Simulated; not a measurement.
# CuLiO2, r2SCAN +U: a self-consistent calculation at fixed positions

Program: an electronic-structure code (development build), plane waves with its own PAW datasets. The cell is a known structure type with other elements put in, at an estimated volume. It was generated, and needn't be a real material.

## Input

Lengths are in Å, energies in eV and positions fractional. Keys for the starting density, mixing and convergence are left out.

```yaml
crystal:
  lattice:
    - [3.04046223, 0.0, 0.0]
    - [-1.52023112, 2.63312082, 0.0]
    - [-1.52023112, 0.87770694, 4.79896729]
  atoms:
    - { symbol: Cu, position: [0.0, 0.0, 0.0] }
    - { symbol: Li, position: [0.5, 0.5, 0.5] }
    - { symbol: O, position: [0.25, 0.75, 0.75] }
    - { symbol: O, position: [0.75, 0.25, 0.25] }
kpoints:
  mp_grid: { grid: [7, 7, 4], shift: [0.5, 0.5, 0.0] }
magnetization:
  spin_polarized: false
scf:
  occupations: { method: fermi_dirac }
  lower_state_search: "off"
hamiltonian:
  pseudopotentials: { kind: paw }
  xc: r2scan
  hubbard:
    projectors: all-electron-ortho-atomic
    sites: [{ species: Cu, l: d, u_eff: 3.74 }]
basis:
  ecutwfc: 500
```

## Result

- Free energy: -7971.2352 eV per cell, -1992.8088 eV per atom (its zero depends on the PAW datasets)
- Energy extrapolated to zero smearing: -7971.1559 eV per cell
- Valence electrons: 34
- k-points at the start of the run: 60
- Spin: not polarised

Electrons near each atom are the smooth valence density's integral over a sphere (radii in Å: Cu 1.40, Li 1.40, O 0.95). The spheres may overlap, only waves up to 11 Å⁻¹ are summed, and the values aren't ionic charges.

| Atom | Electrons |
|---|---|
| Cu 1 | 18.57 |
| Li 2 | 3.25 |
| O 3 | 5.55 |
| O 4 | 5.55 |

Eigenvalues of the Hubbard occupation matrices (for one spin):

- Cu 1 3d: 0.84 0.84 1.00 1.00 1.00

Long-wave Fourier components of the smooth valence density, as its integral over the cell times exp(-iG·r), in electrons:

| h k l | d, Å | Re | Im |
|---|---|---|---|
| 0 0 1 | 4.799 | 14.4 | 0.00 |
| 0 1 0 | 2.590 | 11.8 | 0.00 |
| 1 0 0 | 2.590 | 11.8 | 0.00 |
| 1 -1 -1 | 2.590 | 11.8 | 0.00 |
| 0 1 1 | 2.473 | 7.18 | 0.00 |
| 1 -1 0 | 2.473 | 7.17 | 0.00 |
| 1 0 -1 | 2.473 | 7.18 | 0.00 |
| 0 0 2 | 2.400 | 7.18 | 0.00 |
| 0 1 -1 | 2.125 | 19.9 | 0.00 |
| 1 0 1 | 2.125 | 19.9 | 0.00 |
| 1 -1 -2 | 2.125 | 19.9 | 0.00 |
| 0 1 2 | 1.943 | 9.69 | 0.00 |
| 1 -1 1 | 1.943 | 9.69 | 0.00 |
| 1 0 -2 | 1.943 | 9.69 | 0.00 |

This state isn't known to be the ground state.
